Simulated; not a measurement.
# CrCa15O16, PBE +U: a self-consistent calculation at fixed positions

Program: an electronic-structure code (development build), plane waves with its own PAW datasets. The cell is a crystal's, with a point defect. It was generated, and needn't be a real material.

## Input

Lengths are in Å, energies in eV and positions fractional. Keys for the starting density, mixing and convergence are left out.

```yaml
crystal:
  lattice:
    - [-4.80854551, 4.80854551, 4.80854551]
    - [4.80854551, -4.80854551, 4.80854551]
    - [4.80854551, 4.80854551, -4.80854551]
  atoms:
    - { symbol: Cr, position: [0.0, 0.0, 0.0], spin: 3.0 }
    - { symbol: Ca, position: [0.0, 0.25, 0.75] }
    - { symbol: Ca, position: [0.0, 0.5, 0.5] }
    - { symbol: Ca, position: [0.0, 0.75, 0.25] }
    - { symbol: Ca, position: [0.25, 0.0, 0.75] }
    - { symbol: Ca, position: [0.25, 0.25, 0.5] }
    - { symbol: Ca, position: [0.25, 0.5, 0.25] }
    - { symbol: Ca, position: [0.25, 0.75, 0.0] }
    - { symbol: Ca, position: [0.5, 0.0, 0.5] }
    - { symbol: Ca, position: [0.5, 0.25, 0.25] }
    - { symbol: Ca, position: [0.5, 0.5, 0.0] }
    - { symbol: Ca, position: [0.5, 0.75, 0.75] }
    - { symbol: Ca, position: [0.75, 0.0, 0.25] }
    - { symbol: Ca, position: [0.75, 0.25, 0.0] }
    - { symbol: Ca, position: [0.75, 0.5, 0.75] }
    - { symbol: Ca, position: [0.75, 0.75, 0.5] }
    - { symbol: O, position: [0.5, 0.5, 0.5] }
    - { symbol: O, position: [0.5, 0.75, 0.25] }
    - { symbol: O, position: [0.5, 0.0, 0.0] }
    - { symbol: O, position: [0.5, 0.25, 0.75] }
    - { symbol: O, position: [0.75, 0.5, 0.25] }
    - { symbol: O, position: [0.739440355, 0.739440355, 0.0] }
    - { symbol: O, position: [0.739440355, 0.0, 0.739440355] }
    - { symbol: O, position: [0.75, 0.25, 0.5] }
    - { symbol: O, position: [0.0, 0.5, 0.0] }
    - { symbol: O, position: [0.0, 0.739440355, 0.739440355] }
    - { symbol: O, position: [0.0, 0.0, 0.5] }
    - { symbol: O, position: [0.0, 0.260559645, 0.260559645] }
    - { symbol: O, position: [0.25, 0.5, 0.75] }
    - { symbol: O, position: [0.25, 0.75, 0.5] }
    - { symbol: O, position: [0.260559645, 0.0, 0.260559645] }
    - { symbol: O, position: [0.260559645, 0.260559645, 0.0] }
kpoints:
  mp_grid: { grid: [3, 3, 3], shift: [0.5, 0.5, 0.5] }
magnetization:
  spin_polarized: true
scf:
  occupations: { method: fermi_dirac }
hamiltonian:
  pseudopotentials: { kind: paw }
  xc: pbe
  hubbard:
    projectors: all-electron-ortho-atomic
    sites: [{ species: Cr, l: d, u_eff: 2.36 }]
basis:
  ecutwfc: 420
total_charge: 1
```

## Result

- Free energy: -39767.2037 eV per cell, -1242.7251 eV per atom (its zero depends on the PAW datasets)
- Energy extrapolated to zero smearing: -39767.1511 eV per cell
- Valence electrons: 259
- k-points at the start of the run: 4
- Spin: collinear

Electrons near each atom are the smooth valence density's integral over a sphere (radii in Å: Cr 1.40, Ca 1.40, O 0.95). The spheres may overlap, only waves up to 11 Å⁻¹ are summed, and the values aren't ionic charges. The spin moments are the program's own, from other spheres that don't overlap.

| Atom | Electrons | Spin moment, μB |
|---|---|---|
| Cr 1 | 12.54 | 3.34 |
| Ca 2 | 8.64 | 0.00 |
| Ca 3 | 8.69 | -0.01 |
| Ca 4 | 8.64 | 0.00 |
| Ca 5 | 8.64 | 0.00 |
| Ca 6 | 8.64 | 0.00 |
| Ca 7 | 8.64 | 0.00 |
| Ca 8 | 8.64 | 0.00 |
| Ca 9 | 8.69 | -0.01 |
| Ca 10 | 8.64 | 0.00 |
| Ca 11 | 8.69 | -0.01 |
| Ca 12 | 8.64 | 0.00 |
| Ca 13 | 8.64 | 0.00 |
| Ca 14 | 8.64 | 0.00 |
| Ca 15 | 8.64 | 0.00 |
| Ca 16 | 8.64 | 0.00 |
| O 17 | 5.66 | 0.00 |
| O 18 | 5.65 | -0.01 |
| O 19 | 5.66 | 0.00 |
| O 20 | 5.65 | -0.01 |
| O 21 | 5.65 | -0.01 |
| O 22 | 5.61 | -0.11 |
| O 23 | 5.61 | -0.11 |
| O 24 | 5.65 | -0.01 |
| O 25 | 5.66 | 0.00 |
| O 26 | 5.61 | -0.11 |
| O 27 | 5.66 | 0.00 |
| O 28 | 5.61 | -0.11 |
| O 29 | 5.65 | -0.01 |
| O 30 | 5.65 | -0.01 |
| O 31 | 5.61 | -0.11 |
| O 32 | 5.61 | -0.11 |

Eigenvalues of the Hubbard occupation matrices (spin up; spin down):

- Cr 1 3d: 0.54 0.54 0.99 0.99 0.99; 0.04 0.04 0.04 0.12 0.12

Long-wave Fourier components of the smooth valence density, as its integral over the cell times exp(-iG·r), in electrons:

| h k l | d, Å | Re | Im |
|---|---|---|---|
| 0 0 1 | 6.800 | 2.30 | 0.00 |
| 0 1 0 | 6.800 | 2.30 | 0.00 |
| 0 1 -1 | 6.800 | 2.30 | 0.00 |
| 1 0 0 | 6.800 | 2.30 | 0.00 |
| 1 0 -1 | 6.800 | 2.30 | 0.00 |
| 1 -1 0 | 6.800 | 2.30 | 0.00 |
| 1 1 -1 | 4.809 | 3.82 | 0.00 |
| 1 -1 1 | 4.809 | 3.82 | 0.00 |
| 1 -1 -1 | 4.809 | 3.82 | 0.00 |
| 0 2 -1 | 3.926 | 2.60 | 0.00 |
| 1 1 0 | 3.926 | 2.60 | 0.00 |
| 1 1 -2 | 3.926 | 2.60 | 0.00 |
| 2 0 -1 | 3.926 | 2.60 | 0.00 |
| 0 1 1 | 3.926 | 2.60 | 0.00 |

This state isn't known to be the ground state.
